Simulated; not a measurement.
# O6Cr2, r2SCAN: a self-consistent calculation at fixed positions

Program: an electronic-structure code (development build), plane waves with its own PAW datasets. The cell is strained, with displaced atoms. It was generated, and needn't be a real material.

## Input

Lengths are in Å, energies in eV and positions fractional. Keys for the starting density, mixing and convergence are left out.

```yaml
crystal:
  lattice:
    - [2.45627758, 4.33969324, -0.00969687]
    - [2.41722586, -4.3178376, 0.00591941]
    - [0.00452995, 0.01048081, -5.82209747]
  atoms:
    - { symbol: O, position: [0.14525633, 0.46432398, 0.76105009] }
    - { symbol: O, position: [0.46423979, 0.14349416, 0.25165973] }
    - { symbol: Cr, position: [0.90735119, 0.10964549, 0.75272199] }
    - { symbol: Cr, position: [0.09303119, 0.90125748, 0.26613466] }
    - { symbol: O, position: [0.8799307, 0.8805073, 0.96649166] }
    - { symbol: O, position: [0.87023749, 0.88167903, 0.4900916] }
    - { symbol: O, position: [0.64069696, 0.22852167, 0.7286124] }
    - { symbol: O, position: [0.20680066, 0.65836431, 0.23425604] }
kpoints:
  mp_grid: { grid: [4, 4, 3], shift: [0.5, 0.5, 0.5] }
magnetization:
  spin_polarized: false
scf:
  occupations: { method: gaussian, width: 0.2185 }
  lower_state_search: "off"
hamiltonian:
  pseudopotentials: { kind: paw }
  xc: r2scan
basis:
  ecutwfc: 500
```

## Result

- Free energy: -10170.5611 eV per cell, -1271.3201 eV per atom (its zero depends on the PAW datasets)
- Energy extrapolated to zero smearing: -10170.5610 eV per cell
- Valence electrons: 64
- k-points at the start of the run: 24
- Spin: not polarised

Electrons near each atom are the smooth valence density's integral over a sphere (radii in Å: O 0.95, Cr 1.40). The spheres may overlap, only waves up to 11 Å⁻¹ are summed, and the values aren't ionic charges.

| Atom | Electrons |
|---|---|
| O 1 | 5.74 |
| O 2 | 5.62 |
| Cr 3 | 16.41 |
| Cr 4 | 16.13 |
| O 5 | 5.72 |
| O 6 | 5.76 |
| O 7 | 5.52 |
| O 8 | 5.65 |

Long-wave Fourier components of the smooth valence density, as the integral over the cell of the density times exp(-iG·r), in electrons:

| h k l | d, Å | Re | Im |
|---|---|---|---|
| 0 0 1 | 5.822 | -0.98 | 0.93 |
| 1 -1 0 | 4.329 | 3.68 | -0.56 |
| 1 0 0 | 4.263 | 21.6 | 1.14 |
| 0 1 0 | 4.231 | 20.8 | 0.43 |
| 1 -1 1 | 3.480 | -23.8 | 2.26 |
| 1 -1 -1 | 3.468 | 22.9 | 0.98 |
| 1 0 1 | 3.445 | -16.7 | 3.02 |
| 1 0 -1 | 3.434 | 17.1 | -4.72 |
| 0 1 -1 | 3.423 | -18.9 | 4.47 |
| 0 1 1 | 3.422 | 16.0 | -3.93 |
| 0 0 2 | 2.911 | -26.4 | 3.22 |
| 2 -1 0 | 2.493 | 7.37 | 15.1 |
| 1 -2 0 | 2.473 | 7.47 | -13.4 |
| 1 1 0 | 2.437 | 15.2 | 17.1 |

This state isn't known to be the ground state. Spin polarisation was switched off, and a magnetic state may lie much lower.
